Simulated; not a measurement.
# K2OsBr5, r2SCAN: a self-consistent calculation at fixed positions

Program: an electronic-structure code (development build), plane waves with its own PAW datasets. The cell is a crystal's, with a point defect. It was generated, and needn't be a real material.

## Input

Lengths are in Å, energies in eV and positions fractional. Keys for the starting density, mixing and convergence are left out.

```yaml
crystal:
  lattice:
    - [-0.248392, 5.114669, 5.234851]
    - [4.937598, -0.030498, 5.016957]
    - [5.080024, 5.0392, -0.172923]
  atoms:
    - { symbol: K, position: [0.251204, 0.224326, 0.253033] }
    - { symbol: K, position: [0.782141, 0.741851, 0.699466] }
    - { symbol: Os, position: [0.996885, 0.016254, 0.004262] }
    - { symbol: Br, position: [0.769957, 0.234395, 0.270117] }
    - { symbol: Br, position: [0.290115, 0.726706, 0.2079] }
    - { symbol: Br, position: [0.78416, 0.221208, 0.710211] }
    - { symbol: Br, position: [0.250336, 0.218001, 0.768314] }
    - { symbol: Br, position: [0.72062, 0.735214, 0.262191] }
kpoints:
  mp_grid: { grid: [3, 3, 3], shift: [0.0, 0.0, 0.0] }
magnetization:
  spin_polarized: false
scf:
  occupations: { method: fermi_dirac, width: 0.1444 }
  lower_state_search: "off"
hamiltonian:
  pseudopotentials: { kind: paw }
  xc: r2scan
basis:
  ecutwfc: 500
```

## Result

- Free energy: -28453.4330 eV per cell, -3556.6791 eV per atom (its zero depends on the PAW datasets)
- Energy extrapolated to zero smearing: -28453.2586 eV per cell
- Valence electrons: 69
- k-points at the start of the run: 14
- Spin: not polarised

Electrons near each atom are the smooth valence density's integral over a sphere (radii in Å: K 1.40, Os 1.40, Br 1.40). The spheres may overlap, only waves up to 11 Å⁻¹ are summed, and the values aren't ionic charges.

| Atom | Electrons |
|---|---|
| K 1 | 7.79 |
| K 2 | 7.79 |
| Os 3 | 14.56 |
| Br 4 | 6.10 |
| Br 5 | 6.09 |
| Br 6 | 6.09 |
| Br 7 | 6.18 |
| Br 8 | 6.05 |

Long-wave Fourier components of the smooth valence density, as its integral over the cell times exp(-iG·r), in electrons:

| h k l | d, Å | Re | Im |
|---|---|---|---|
| 1 0 0 | 6.146 | 14.6 | 5.88 |
| 0 0 1 | 6.026 | 10.8 | -6.52 |
| 0 1 0 | 5.814 | 15.6 | -6.68 |
| 1 1 1 | 5.766 | 11.8 | -7.06 |
| 1 1 0 | 5.201 | 4.35 | -4.45 |
| 0 1 1 | 5.121 | 14.3 | -0.31 |
| 1 0 1 | 5.091 | 3.80 | -2.30 |
| 1 0 -1 | 3.795 | 17.3 | -7.59 |
| 2 1 1 | 3.652 | 10.6 | -2.93 |
| 1 -1 0 | 3.648 | 18.7 | 2.48 |
| 0 1 -1 | 3.625 | 10.4 | -1.58 |
| 1 1 2 | 3.575 | 18.3 | -0.09 |
| 1 2 1 | 3.519 | 17.2 | 1.20 |
| 2 1 0 | 3.206 | 7.96 | 3.10 |

This state isn't known to be the ground state.
